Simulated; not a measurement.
# Co2F2S2, r2SCAN: a self-consistent calculation at fixed positions

Program: an electronic-structure code (development build), plane waves with its own PAW datasets. The cell is a known structure type with other elements put in, at an estimated volume. It was generated, and needn't be a real material.

## Input

Lengths are in Å, energies in eV and positions fractional. Keys for the starting density, mixing and convergence are left out.

```yaml
crystal:
  lattice:
    - [4.379493, 0.0, 0.0]
    - [0.0, 5.259346, 0.0]
    - [0.0, 0.0, 3.242605]
  atoms:
    - { symbol: Co, position: [0.2806, 0.0, 0.0] }
    - { symbol: Co, position: [0.7194, 0.5, 0.5] }
    - { symbol: F, position: [0.0412, 0.374, 0.0] }
    - { symbol: F, position: [0.9588, 0.874, 0.5] }
    - { symbol: S, position: [0.454, 0.6337, 0.0] }
    - { symbol: S, position: [0.546, 0.1337, 0.5] }
kpoints:
  mp_grid: { grid: [4, 4, 6], shift: [0.5, 0.5, 0.5] }
magnetization:
  spin_polarized: false
scf:
  occupations: { method: fermi_dirac }
  lower_state_search: "off"
hamiltonian:
  pseudopotentials: { kind: paw }
  xc: r2scan
basis:
  ecutwfc: 500
```

## Result

- Free energy: -13693.1024 eV per cell, -2282.1837 eV per atom (its zero depends on the PAW datasets)
- Energy extrapolated to zero smearing: -13693.0350 eV per cell
- Valence electrons: 60
- k-points at the start of the run: 12
- Spin: not polarised

Electrons near each atom are the smooth valence density's integral over a sphere (radii in Å: Co 1.39, F 0.96, S 1.32). The spheres may overlap, only waves up to 11 Å⁻¹ are summed, and the values aren't ionic charges.

| Atom | Electrons |
|---|---|
| Co 1 | 17.16 |
| Co 2 | 17.16 |
| F 3 | 6.68 |
| F 4 | 6.68 |
| S 5 | 5.69 |
| S 6 | 5.69 |

Long-wave Fourier components of the smooth valence density, as its integral over the cell times exp(-iG·r), in electrons:

| h k l | d, Å | Re | Im |
|---|---|---|---|
| 1 0 0 | 4.380 | -1.33 | 0.00 |
| 1 1 0 | 3.365 | -0.77 | -22.7 |
| 1 -1 0 | 3.365 | 0.77 | -22.7 |
| 0 1 1 | 2.760 | 13.8 | -4.03 |
| 0 1 -1 | 2.760 | 13.8 | -4.03 |
| 0 2 0 | 2.630 | 22.8 | 6.13 |
| 1 0 1 | 2.606 | 0.00 | -26.4 |
| 1 0 -1 | 2.606 | 0.00 | -26.4 |
| 1 1 1 | 2.335 | -8.78 | -8.44 |
| 1 1 -1 | 2.335 | -8.78 | -8.44 |
| 1 -1 1 | 2.335 | -8.78 | 8.44 |
| 1 -1 -1 | 2.335 | -8.78 | 8.44 |
| 1 2 0 | 2.255 | -4.10 | 11.2 |
| 1 -2 0 | 2.255 | -4.10 | -11.2 |

This state isn't known to be the ground state.
